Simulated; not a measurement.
# KSb, r2SCAN: a self-consistent calculation at fixed positions

Program: an electronic-structure code (development build), plane waves with its own PAW datasets. The cell is a known structure type with other elements put in, at an estimated volume. It was generated, and needn't be a real material.

## Input

Lengths are in Å, energies in eV and positions fractional. Keys for the starting density, mixing and convergence are left out.

```yaml
crystal:
  lattice:
    - [0.0, 3.301082, 3.301082]
    - [3.301082, 0.0, 3.301082]
    - [3.301082, 3.301082, 0.0]
  atoms:
    - { symbol: K, position: [0.0, 0.0, 0.0] }
    - { symbol: Sb, position: [0.5, 0.5, 0.5] }
kpoints:
  mp_grid: { grid: [5, 5, 5], shift: [0.0, 0.0, 0.0] }
magnetization:
  spin_polarized: false
scf:
  occupations: { method: fermi_dirac }
  lower_state_search: "off"
hamiltonian:
  pseudopotentials: { kind: paw }
  xc: r2scan
basis:
  ecutwfc: 500
```

## Result

- Free energy: -8040.8432 eV per cell, -4020.4216 eV per atom (its zero depends on the PAW datasets)
- Energy extrapolated to zero smearing: -8040.7764 eV per cell
- Valence electrons: 24
- k-points at the start of the run: 10
- Spin: not polarised

Electrons near each atom are the smooth valence density's integral over a sphere (radii in Å: K 1.40, Sb 1.40). The spheres may overlap, only waves up to 11 Å⁻¹ are summed, and the values aren't ionic charges.

| Atom | Electrons |
|---|---|
| K 1 | 7.91 |
| Sb 2 | 12.99 |

Long-wave Fourier components of the smooth valence density, as the integral over the cell of the density times exp(-iG·r), in electrons:

| h k l | d, Å | Re | Im |
|---|---|---|---|
| 0 0 1 | 3.812 | -4.49 | 0.00 |
| 0 1 0 | 3.812 | -4.49 | 0.00 |
| 1 0 0 | 3.812 | -4.49 | 0.00 |
| 1 1 1 | 3.812 | -4.49 | 0.00 |
| 0 1 1 | 3.301 | 15.0 | 0.00 |
| 1 0 1 | 3.301 | 15.0 | 0.00 |
| 1 1 0 | 3.301 | 15.0 | 0.00 |
| 0 1 -1 | 2.334 | 10.8 | 0.00 |
| 1 0 -1 | 2.334 | 10.8 | 0.00 |
| 1 1 2 | 2.334 | 10.8 | 0.00 |
| 1 -1 0 | 2.334 | 10.8 | 0.00 |
| 1 2 1 | 2.334 | 10.8 | 0.00 |
| 2 1 1 | 2.334 | 10.8 | 0.00 |
| 1 1 -1 | 1.991 | -2.88 | 0.00 |

This state isn't known to be the ground state.
